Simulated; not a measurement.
# Te4Si2Hf2Ti2As2, PBE: a self-consistent calculation at fixed positions

Program: an electronic-structure code (development build), plane waves with its own PAW datasets. The cell is a stack of two films. It was generated, and needn't be a real material.

## Input

Lengths are in Å, energies in eV and positions fractional. Keys for the starting density, mixing and convergence are left out.

```yaml
crystal:
  lattice:
    - [4.568233, 0.02543, 0.012208]
    - [0.020717, 3.626614, 0.025384]
    - [0.041021, 0.104699, 15.01919]
  atoms:
    - { symbol: Te, position: [0.754987, 0.820158, 0.359884] }
    - { symbol: Te, position: [0.235221, 0.291749, 0.242767] }
    - { symbol: Si, position: [0.744924, 0.288473, 0.064456] }
    - { symbol: Si, position: [0.255013, 0.836203, 0.071677] }
    - { symbol: Hf, position: [0.765751, 0.819464, 0.192848] }
    - { symbol: Hf, position: [0.24174, 0.324112, 0.420876] }
    - { symbol: Ti, position: [0.237625, 0.803446, 0.813809] }
    - { symbol: Ti, position: [0.730217, 0.265965, 0.558344] }
    - { symbol: As, position: [0.45708, 0.265987, 0.927808] }
    - { symbol: As, position: [0.95677, 0.301483, 0.920364] }
    - { symbol: Te, position: [0.20868, 0.304028, 0.6555] }
    - { symbol: Te, position: [0.718959, 0.712677, 0.719804] }
kpoints:
  mp_grid: { grid: [4, 5, 2], shift: [0.0, 0.5, 0.0] }
magnetization:
  spin_polarized: false
scf:
  occupations: { method: fermi_dirac }
  lower_state_search: "off"
hamiltonian:
  pseudopotentials: { kind: paw }
  xc: pbe
basis:
  ecutwfc: 420
```

## Result

- Free energy: -75342.8021 eV per cell, -6278.5668 eV per atom (its zero depends on the PAW datasets)
- Energy extrapolated to zero smearing: -75342.6255 eV per cell
- Valence electrons: 178
- k-points at the start of the run: 22
- Spin: not polarised

Electrons near each atom are the smooth valence density's integral over a sphere (radii in Å: Te 1.40, Si 1.40, Hf 1.40, Ti 1.40, As 1.40). The spheres may overlap, only waves up to 11 Å⁻¹ are summed, and the values aren't ionic charges.

| Atom | Electrons |
|---|---|
| Te 1 | 14.37 |
| Te 2 | 14.34 |
| Si 3 | 3.53 |
| Si 4 | 3.04 |
| Hf 5 | 24.29 |
| Hf 6 | 23.96 |
| Ti 7 | 10.97 |
| Ti 8 | 10.78 |
| As 9 | 14.50 |
| As 10 | 14.49 |
| Te 11 | 14.28 |
| Te 12 | 14.30 |

Long-wave Fourier components of the smooth valence density, as its integral over the cell times exp(-iG·r), in electrons:

| h k l | d, Å | Re | Im |
|---|---|---|---|
| 0 0 1 | 15.018 | -7.63 | -10.0 |
| 0 0 2 | 7.509 | -20.1 | 16.7 |
| 0 0 3 | 5.006 | -0.74 | 12.4 |
| 1 0 0 | 4.568 | 4.99 | 0.25 |
| 1 0 1 | 4.377 | 9.20 | 7.03 |
| 1 0 -1 | 4.364 | -10.7 | 12.7 |
| 1 0 2 | 3.912 | 20.2 | -10.9 |
| 1 0 -2 | 3.893 | -26.7 | -10.6 |
| 0 0 4 | 3.755 | -12.2 | 51.7 |
| 0 1 0 | 3.626 | -7.13 | -22.4 |
| 0 1 1 | 3.536 | 16.9 | -0.20 |
| 0 1 -1 | 3.514 | -0.97 | 19.3 |
| 1 0 3 | 3.383 | -13.2 | -2.96 |
| 1 0 -3 | 3.365 | 9.85 | -7.28 |

This state isn't known to be the ground state.
